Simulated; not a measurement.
# Ca7S8, r2SCAN: a self-consistent calculation at fixed positions

Program: an electronic-structure code (development build), plane waves with its own PAW datasets. The cell is a crystal's, with a point defect. It was generated, and needn't be a real material.

## Input

Lengths are in Å, energies in eV and positions fractional. Keys for the starting density, mixing and convergence are left out.

```yaml
crystal:
  lattice:
    - [0.0, 5.70495739, 5.70495739]
    - [5.70495739, 0.0, 5.70495739]
    - [5.70495739, 5.70495739, 0.0]
  atoms:
    - { symbol: Ca, position: [0.0, 0.0, 0.5] }
    - { symbol: Ca, position: [0.0, 0.5, 0.0] }
    - { symbol: Ca, position: [0.0, 0.5, 0.5] }
    - { symbol: Ca, position: [0.5, 0.0, 0.0] }
    - { symbol: Ca, position: [0.5, 0.0, 0.5] }
    - { symbol: Ca, position: [0.5, 0.5, 0.0] }
    - { symbol: Ca, position: [0.5, 0.5, 0.5] }
    - { symbol: S, position: [0.25, 0.25, 0.25] }
    - { symbol: S, position: [0.249922052, 0.249922052, 0.750077948], spin: 0.1667 }
    - { symbol: S, position: [0.249922052, 0.750077948, 0.249922052], spin: 0.1667 }
    - { symbol: S, position: [0.249922052, 0.750077948, 0.750077948], spin: 0.1667 }
    - { symbol: S, position: [0.750077948, 0.249922052, 0.249922052], spin: 0.1667 }
    - { symbol: S, position: [0.750077948, 0.249922052, 0.750077948], spin: 0.1667 }
    - { symbol: S, position: [0.750077948, 0.750077948, 0.249922052], spin: 0.1667 }
    - { symbol: S, position: [0.75, 0.75, 0.75] }
kpoints:
  mp_grid: { grid: [3, 3, 3], shift: [0.0, 0.0, 0.0] }
magnetization:
  spin_polarized: true
scf:
  occupations: { method: fermi_dirac, width: 0.0166 }
hamiltonian:
  pseudopotentials: { kind: paw }
  xc: r2scan
basis:
  ecutwfc: 500
total_charge: -1
```

## Result

- Free energy: -20024.7591 eV per cell, -1334.9839 eV per atom (its zero depends on the PAW datasets)
- Energy extrapolated to zero smearing: -20024.7550 eV per cell
- Valence electrons: 119
- k-points at the start of the run: 4
- Spin: collinear
- Total spin moment of the cell: about 0.8 μB

Electrons near each atom are the smooth valence density's integral over a sphere (radii in Å: Ca 1.40, S 1.32). The spheres may overlap, only waves up to 11 Å⁻¹ are summed, and the values aren't ionic charges. The spin moments are the program's own, from other spheres that don't overlap.

| Atom | Electrons | Spin moment, μB |
|---|---|---|
| Ca 1 | 8.44 | 0.00 |
| Ca 2 | 8.44 | 0.00 |
| Ca 3 | 8.44 | 0.00 |
| Ca 4 | 8.44 | 0.00 |
| Ca 5 | 8.44 | 0.00 |
| Ca 6 | 8.44 | 0.00 |
| Ca 7 | 8.48 | 0.00 |
| S 8 | 5.44 | 0.01 |
| S 9 | 5.36 | 0.11 |
| S 10 | 5.36 | 0.11 |
| S 11 | 5.36 | 0.11 |
| S 12 | 5.36 | 0.11 |
| S 13 | 5.36 | 0.11 |
| S 14 | 5.36 | 0.11 |
| S 15 | 5.44 | 0.01 |

Long-wave Fourier components of the smooth valence density, as its integral over the cell times exp(-iG·r), in electrons:

| h k l | d, Å | Re | Im |
|---|---|---|---|
| 0 0 1 | 6.588 | -8.42 | 0.00 |
| 0 1 0 | 6.588 | -8.42 | 0.00 |
| 1 0 0 | 6.588 | -8.42 | 0.00 |
| 1 1 1 | 6.588 | -8.42 | 0.00 |
| 0 1 1 | 5.705 | -7.89 | 0.00 |
| 1 0 1 | 5.705 | -7.89 | 0.00 |
| 1 1 0 | 5.705 | -7.89 | 0.00 |
| 0 1 -1 | 4.034 | -6.77 | 0.00 |
| 1 0 -1 | 4.034 | -6.77 | 0.00 |
| 1 1 2 | 4.034 | -6.77 | 0.00 |
| 1 2 1 | 4.034 | -6.77 | 0.00 |
| 1 -1 0 | 4.034 | -6.77 | 0.00 |
| 2 1 1 | 4.034 | -6.77 | 0.00 |
| 1 1 -1 | 3.440 | -6.15 | 0.00 |

This state isn't known to be the ground state.
